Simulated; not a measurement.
# Mn2Ge2Rb2, r2SCAN: a self-consistent calculation at fixed positions

Program: an electronic-structure code (development build), plane waves with its own PAW datasets. The cell is a known structure type with other elements put in, at an estimated volume. It was generated, and needn't be a real material.

## Input

Lengths are in Å, energies in eV and positions fractional. Keys for the starting density, mixing and convergence are left out.

```yaml
crystal:
  lattice:
    - [4.299509, 0.0, 0.0]
    - [0.0, 4.299509, 0.0]
    - [0.0, 0.0, 8.017486]
  atoms:
    - { symbol: Mn, position: [0.0, 0.0, 0.0] }
    - { symbol: Mn, position: [0.5, 0.5, 0.0] }
    - { symbol: Ge, position: [0.0, 0.5, 0.1764] }
    - { symbol: Ge, position: [0.5, 0.0, 0.8236] }
    - { symbol: Rb, position: [0.0, 0.5, 0.6414] }
    - { symbol: Rb, position: [0.5, 0.0, 0.3586] }
kpoints:
  mp_grid: { grid: [4, 4, 3], shift: [0.0, 0.0, 0.5] }
magnetization:
  spin_polarized: false
scf:
  occupations: { method: fermi_dirac }
  lower_state_search: "off"
hamiltonian:
  pseudopotentials: { kind: paw }
  xc: r2scan
basis:
  ecutwfc: 500
```

## Result

- Free energy: -22966.4037 eV per cell, -3827.7340 eV per atom (its zero depends on the PAW datasets)
- Energy extrapolated to zero smearing: -22966.2098 eV per cell
- Valence electrons: 76
- k-points at the start of the run: 12
- Spin: not polarised

Electrons near each atom are the smooth valence density's integral over a sphere (radii in Å: Mn 1.40, Ge 1.40, Rb 1.40). The spheres may overlap, only waves up to 11 Å⁻¹ are summed, and the values aren't ionic charges.

| Atom | Electrons |
|---|---|
| Mn 1 | 14.30 |
| Mn 2 | 14.30 |
| Ge 3 | 13.03 |
| Ge 4 | 13.03 |
| Rb 5 | 7.51 |
| Rb 6 | 7.51 |

Long-wave Fourier components of the smooth valence density, as its integral over the cell times exp(-iG·r), in electrons:

| h k l | d, Å | Re | Im |
|---|---|---|---|
| 0 0 1 | 8.018 | 30.3 | 0.00 |
| 0 0 2 | 4.009 | 8.02 | 0.00 |
| 0 1 1 | 3.789 | 0.00 | 11.4 |
| 0 1 -1 | 3.789 | 0.00 | -11.4 |
| 1 0 1 | 3.789 | 0.00 | -11.4 |
| 1 0 -1 | 3.789 | 0.00 | 11.4 |
| 1 1 0 | 3.040 | -7.21 | 0.00 |
| 1 -1 0 | 3.040 | -7.21 | 0.00 |
| 0 1 2 | 2.932 | 0.00 | 23.1 |
| 0 1 -2 | 2.932 | 0.00 | -23.1 |
| 1 0 2 | 2.932 | 0.00 | -23.1 |
| 1 0 -2 | 2.932 | 0.00 | 23.1 |
| 1 1 1 | 2.843 | 16.7 | 0.00 |
| 1 1 -1 | 2.843 | 16.7 | 0.00 |

This state isn't known to be the ground state.
